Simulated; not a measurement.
# ErCo2Si2, PBE: a self-consistent calculation at fixed positions

Program: an electronic-structure code (development build), plane waves with its own PAW datasets. The cell is a known structure type with other elements put in, then strained and with its atoms displaced. It was generated, and needn't be a real material.

## Input

Lengths are in Å, energies in eV and positions fractional. Keys for the starting density, mixing and convergence are left out.

```yaml
crystal:
  lattice:
    - [-0.050499, 3.98026, 0.10783]
    - [3.95071, -0.050499, -0.019272]
    - [1.973426, 1.834396, -4.706676]
  atoms:
    - { symbol: Er, position: [0.983868, 0.020555, 0.952031] }
    - { symbol: Co, position: [0.683602, 0.201214, 0.484383] }
    - { symbol: Co, position: [0.209969, 0.652899, 0.525866] }
    - { symbol: Si, position: [0.330068, 0.30618, 0.291458] }
    - { symbol: Si, position: [0.590946, 0.586359, 0.816636] }
kpoints:
  mp_grid: { grid: [5, 5, 4], shift: [0.0, 0.5, 0.0] }
magnetization:
  spin_polarized: false
scf:
  occupations: { method: fermi_dirac }
  lower_state_search: "off"
hamiltonian:
  pseudopotentials: { kind: paw }
  xc: pbe
basis:
  ecutwfc: 420
```

## Result

- Free energy: -23611.8215 eV per cell, -4722.3643 eV per atom (its zero depends on the PAW datasets)
- Energy extrapolated to zero smearing: -23611.5159 eV per cell
- Valence electrons: 64
- k-points at the start of the run: 51
- Spin: not polarised

Electrons near each atom are the smooth valence density's integral over a sphere (radii in Å: Er 1.40, Co 1.39, Si 1.40). The spheres may overlap, only waves up to 11 Å⁻¹ are summed, and the values aren't ionic charges.

| Atom | Electrons |
|---|---|
| Er 1 | 20.17 |
| Co 2 | 17.08 |
| Co 3 | 17.02 |
| Si 4 | 4.35 |
| Si 5 | 3.72 |

Long-wave Fourier components of the smooth valence density, as its integral over the cell times exp(-iG·r), in electrons:

| h k l | d, Å | Re | Im |
|---|---|---|---|
| 0 0 1 | 4.745 | -11.9 | 6.23 |
| 1 0 0 | 3.739 | 11.8 | 0.31 |
| 0 1 1 | 3.658 | 13.8 | 3.06 |
| 0 1 0 | 3.635 | 10.3 | -4.71 |
| 1 0 1 | 3.597 | 17.9 | 8.36 |
| 1 -1 0 | 2.837 | -8.20 | 5.97 |
| 1 1 1 | 2.767 | -2.58 | -12.6 |
| 1 0 -1 | 2.544 | 12.3 | -2.53 |
| 1 -1 -1 | 2.485 | 35.1 | -2.88 |
| 0 1 2 | 2.480 | 14.0 | 6.50 |
| 0 1 -1 | 2.459 | 17.5 | -1.83 |
| 1 1 0 | 2.424 | 27.7 | 15.5 |
| 1 0 2 | 2.412 | 2.60 | 5.72 |
| 1 -1 1 | 2.388 | 30.7 | 2.98 |

This state isn't known to be the ground state.
